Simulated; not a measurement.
# Mg2C2O6, PBE: a self-consistent calculation at fixed positions

Program: an electronic-structure code (development build), plane waves with its own PAW datasets. The cell is strained, with displaced atoms. It was generated, and needn't be a real material.

## Input

Lengths are in Å, energies in eV and positions fractional. Keys for the starting density, mixing and convergence are left out.

```yaml
crystal:
  lattice:
    - [2.336275, 4.038928, 0.000167]
    - [-2.33846, 4.040189, -0.003178]
    - [0.004341, -2.694917, 5.046311]
  atoms:
    - { symbol: Mg, position: [0.994162, 0.004809, 0.988406] }
    - { symbol: Mg, position: [0.505016, 0.497783, 0.496704] }
    - { symbol: C, position: [0.257537, 0.269978, 0.750027] }
    - { symbol: C, position: [0.726409, 0.780222, 0.270895] }
    - { symbol: O, position: [0.545952, 0.963408, 0.74316] }
    - { symbol: O, position: [0.261629, 0.513172, 0.745092] }
    - { symbol: O, position: [0.974693, 0.246654, 0.747533] }
    - { symbol: O, position: [0.45121, 0.043143, 0.249137] }
    - { symbol: O, position: [0.781253, 0.454404, 0.24425] }
    - { symbol: O, position: [0.037202, 0.736897, 0.25791] }
kpoints:
  mp_grid: { grid: [5, 5, 4], shift: [0.0, 0.5, 0.0] }
magnetization:
  spin_polarized: false
scf:
  occupations: { method: fermi_dirac }
  lower_state_search: "off"
hamiltonian:
  pseudopotentials: { kind: paw }
  xc: pbe
basis:
  ecutwfc: 420
```

## Result

- Free energy: -7757.8499 eV per cell, -775.7850 eV per atom (its zero depends on the PAW datasets)
- Energy extrapolated to zero smearing: -7757.8499 eV per cell
- Valence electrons: 64
- k-points at the start of the run: 51
- Spin: not polarised

Electrons near each atom are the smooth valence density's integral over a sphere (radii in Å: Mg 1.40, C 1.06, O 0.95). The spheres may overlap, only waves up to 11 Å⁻¹ are summed, and the values aren't ionic charges.

| Atom | Electrons |
|---|---|
| Mg 1 | 9.50 |
| Mg 2 | 9.45 |
| C 3 | 5.90 |
| C 4 | 5.42 |
| O 5 | 5.89 |
| O 6 | 6.20 |
| O 7 | 5.90 |
| O 8 | 6.02 |
| O 9 | 5.90 |
| O 10 | 5.86 |

Long-wave Fourier components of the smooth valence density, as its integral over the cell times exp(-iG·r), in electrons:

| h k l | d, Å | Re | Im |
|---|---|---|---|
| 0 0 1 | 5.045 | -0.95 | 0.46 |
| 1 0 0 | 3.909 | 0.45 | 0.04 |
| 0 1 0 | 3.908 | -0.23 | -1.62 |
| 1 1 -1 | 3.904 | 1.22 | -1.19 |
| 0 1 -1 | 3.571 | 4.66 | -1.17 |
| 1 0 -1 | 3.566 | 5.58 | 0.45 |
| 1 1 0 | 3.563 | 3.54 | 0.46 |
| 1 0 1 | 2.765 | 21.3 | -0.18 |
| 1 1 -2 | 2.763 | 23.7 | -1.74 |
| 0 1 1 | 2.762 | 21.7 | -0.18 |
| 0 0 2 | 2.523 | -13.8 | 1.02 |
| 0 1 -2 | 2.426 | 1.00 | -0.11 |
| 1 0 -2 | 2.423 | -0.21 | -0.23 |
| 1 1 1 | 2.422 | -0.40 | 0.43 |

This state isn't known to be the ground state.
